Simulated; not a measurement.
# Hf2Co4, r2SCAN: a self-consistent calculation at fixed positions

Program: an electronic-structure code (development build), plane waves with its own PAW datasets. The cell is disordered. It was generated, and needn't be a real material.

## Input

Lengths are in Å, energies in eV and positions fractional. Keys for the starting density, mixing and convergence are left out.

```yaml
crystal:
  lattice:
    - [3.849003, 0.72021, -0.600614]
    - [0.748053, 5.292267, -0.268411]
    - [0.077094, 0.130164, 4.684352]
  atoms:
    - { symbol: Hf, position: [0.62642, 0.798187, 0.006327] }
    - { symbol: Hf, position: [0.32558, 0.397709, 0.811362] }
    - { symbol: Co, position: [0.467002, 0.205624, 0.323635] }
    - { symbol: Co, position: [0.700814, 0.584419, 0.509742] }
    - { symbol: Co, position: [0.038435, 0.059754, 0.570985] }
    - { symbol: Co, position: [0.981914, 0.128769, 0.053637] }
kpoints:
  mp_grid: { grid: [5, 4, 4], shift: [0.0, 0.5, 0.5] }
magnetization:
  spin_polarized: false
scf:
  occupations: { method: cold, width: 0.1658 }
  lower_state_search: "off"
hamiltonian:
  pseudopotentials: { kind: paw }
  xc: r2scan
basis:
  ecutwfc: 500
```

## Result

- Free energy: -51988.9850 eV per cell, -8664.8308 eV per atom (its zero depends on the PAW datasets)
- Energy extrapolated to zero smearing: -51988.9870 eV per cell
- Valence electrons: 120
- k-points at the start of the run: 40
- Spin: not polarised

Electrons near each atom are the smooth valence density's integral over a sphere (radii in Å: Hf 1.40, Co 1.39). The spheres may overlap, only waves up to 11 Å⁻¹ are summed, and the values aren't ionic charges.

| Atom | Electrons |
|---|---|
| Hf 1 | 24.12 |
| Hf 2 | 24.30 |
| Co 3 | 17.07 |
| Co 4 | 16.72 |
| Co 5 | 16.77 |
| Co 6 | 17.11 |

Long-wave Fourier components of the smooth valence density, as its integral over the cell times exp(-iG·r), in electrons:

| h k l | d, Å | Re | Im |
|---|---|---|---|
| 0 1 0 | 5.063 | 4.58 | -15.6 |
| 0 0 1 | 4.646 | 8.72 | 8.26 |
| 1 0 0 | 3.717 | -13.3 | 5.13 |
| 1 1 0 | 3.603 | -8.16 | -7.75 |
| 0 1 1 | 3.463 | 5.59 | -8.10 |
| 0 1 -1 | 3.384 | 9.31 | 23.6 |
| 1 0 -1 | 3.107 | -19.0 | -5.34 |
| 1 1 -1 | 3.013 | -6.39 | 0.60 |
| 1 0 1 | 2.733 | 7.99 | 4.70 |
| 1 1 1 | 2.706 | -14.7 | 8.57 |
| 1 -1 0 | 2.619 | 48.1 | 12.2 |
| 0 2 0 | 2.531 | -4.57 | -11.8 |
| 1 2 0 | 2.502 | 36.4 | -30.0 |
| 1 -1 -1 | 2.391 | 13.0 | 18.7 |

This state isn't known to be the ground state.
